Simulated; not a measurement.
# Bi2O4ISm, PBE: a self-consistent calculation at fixed positions

Program: an electronic-structure code (development build), plane waves with its own PAW datasets. The cell matches entry 1526539 of the Crystallography Open Database, at 1.032 times its volume per atom.

## Input

Lengths are in Å, energies in eV and positions fractional. Keys for the starting density, mixing and convergence are left out.

```yaml
crystal:
  lattice:
    - [3.979707, 0.0, 0.0]
    - [0.0, 3.979707, 0.0]
    - [0.0, 0.0, 9.696892]
  atoms:
    - { symbol: Bi, position: [0.5, 0.5, 0.7386] }
    - { symbol: Bi, position: [0.5, 0.5, 0.2614] }
    - { symbol: O, position: [0.5, 0.0, 0.855] }
    - { symbol: O, position: [0.0, 0.5, 0.855] }
    - { symbol: O, position: [0.5, 0.0, 0.145] }
    - { symbol: O, position: [0.0, 0.5, 0.145] }
    - { symbol: I, position: [0.0, 0.0, 0.5] }
    - { symbol: Sm, position: [0.0, 0.0, 0.0] }
kpoints:
  mp_grid: { grid: [5, 5, 2], shift: [0.0, 0.0, 0.0] }
magnetization:
  spin_polarized: false
scf:
  occupations: { method: fermi_dirac }
  lower_state_search: "off"
hamiltonian:
  pseudopotentials: { kind: paw }
  xc: pbe
basis:
  ecutwfc: 420
```

## Result

- Free energy: -42820.4379 eV per cell, -5352.5547 eV per atom (its zero depends on the PAW datasets)
- Energy extrapolated to zero smearing: -42820.0828 eV per cell
- Valence electrons: 87
- k-points at the start of the run: 12
- Spin: not polarised

Electrons near each atom are the smooth valence density's integral over a sphere (radii in Å: Bi 1.40, O 0.95, I 1.40, Sm 1.40). The spheres may overlap, only waves up to 11 Å⁻¹ are summed, and the values aren't ionic charges.

| Atom | Electrons |
|---|---|
| Bi 1 | 12.66 |
| Bi 2 | 12.66 |
| O 3 | 5.65 |
| O 4 | 5.65 |
| O 5 | 5.65 |
| O 6 | 5.65 |
| I 7 | 15.12 |
| Sm 8 | 13.68 |

Long-wave Fourier components of the smooth valence density, as its integral over the cell times exp(-iG·r), in electrons:

| h k l | d, Å | Re | Im |
|---|---|---|---|
| 0 0 1 | 9.697 | 11.2 | 0.00 |
| 0 0 2 | 4.848 | -1.80 | 0.00 |
| 0 1 0 | 3.980 | 3.46 | 0.00 |
| 1 0 0 | 3.980 | 3.46 | 0.00 |
| 0 1 1 | 3.682 | -0.07 | 0.00 |
| 0 1 -1 | 3.682 | -0.07 | 0.00 |
| 1 0 1 | 3.682 | -0.07 | 0.00 |
| 1 0 -1 | 3.682 | -0.07 | 0.00 |
| 0 0 3 | 3.232 | -15.2 | 0.00 |
| 0 1 2 | 3.076 | 35.1 | 0.00 |
| 0 1 -2 | 3.076 | 35.1 | 0.00 |
| 1 0 2 | 3.076 | 35.1 | 0.00 |
| 1 0 -2 | 3.076 | 35.1 | 0.00 |
| 1 1 0 | 2.814 | 14.9 | 0.00 |

This state isn't known to be the ground state.
